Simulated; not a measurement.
# PbAg3Cs, a composed functional: a self-consistent calculation at fixed positions

Program: an electronic-structure code (development build), plane waves with its own PAW datasets. The cell is a known structure type with other elements put in, at an estimated volume. It was generated, and needn't be a real material.

## Input

Lengths are in Å, energies in eV and positions fractional. Keys for the starting density, mixing and convergence are left out.

```yaml
crystal:
  lattice:
    - [5.134887, 0.0, 0.0]
    - [0.0, 5.134887, 0.0]
    - [0.0, 0.0, 5.134887]
  atoms:
    - { symbol: Pb, position: [0.0, 0.0, 0.0] }
    - { symbol: Ag, position: [0.5, 0.0, 0.0] }
    - { symbol: Ag, position: [0.0, 0.5, 0.0] }
    - { symbol: Ag, position: [0.0, 0.0, 0.5] }
    - { symbol: Cs, position: [0.5, 0.5, 0.5] }
kpoints:
  mp_grid: { grid: [2, 2, 2], shift: [0, 0, 0] }
magnetization:
  spin_polarized: false
scf:
  occupations: { method: fermi_dirac }
hamiltonian:
  pseudopotentials: { kind: paw }
  xc:
    exchange: hjs_pbesol
    correlation: pbesol
    exx: { coeff: 0.182, omega: 0.213 }
basis:
  ecutwfc: 420
```

## Result

The hybrid ran on the mesh above. Its free energy and density were then corrected to a 4×4×4 mesh, by adding the change that a PBEsol run showed between the two meshes.

- Free energy: -40004.6031 eV per cell, -8000.9206 eV per atom (its zero depends on the PAW datasets)
- Valence electrons: 80
- k-points at the start of the run: 4
- Spin: not polarised

Electrons near each atom are the smooth valence density's integral over a sphere (radii in Å: Pb 1.40, Ag 1.40, Cs 1.40). The spheres may overlap, only waves up to 11 Å⁻¹ are summed, and the values aren't ionic charges.

| Atom | Electrons |
|---|---|
| Pb 1 | 12.54 |
| Ag 2 | 18.16 |
| Ag 3 | 18.16 |
| Ag 4 | 18.16 |
| Cs 5 | 6.70 |

Long-wave Fourier components of the smooth valence density, as its integral over the cell times exp(-iG·r), in electrons:

| h k l | d, Å | Re | Im |
|---|---|---|---|
| 0 0 1 | 5.135 | 21.5 | 0.00 |
| 0 1 0 | 5.135 | 21.5 | 0.00 |
| 1 0 0 | 5.135 | 21.5 | 0.00 |
| 0 1 1 | 3.631 | -1.16 | 0.00 |
| 0 1 -1 | 3.631 | -1.16 | 0.00 |
| 1 0 1 | 3.631 | -1.16 | 0.00 |
| 1 0 -1 | 3.631 | -1.16 | 0.00 |
| 1 1 0 | 3.631 | -1.16 | 0.00 |
| 1 -1 0 | 3.631 | -1.16 | 0.00 |
| 1 1 1 | 2.965 | -33.1 | 0.00 |
| 1 1 -1 | 2.965 | -33.1 | 0.00 |
| 1 -1 1 | 2.965 | -33.1 | 0.00 |
| 1 -1 -1 | 2.965 | -33.1 | 0.00 |
| 0 0 2 | 2.567 | 41.5 | 0.00 |

This state isn't known to be the ground state.
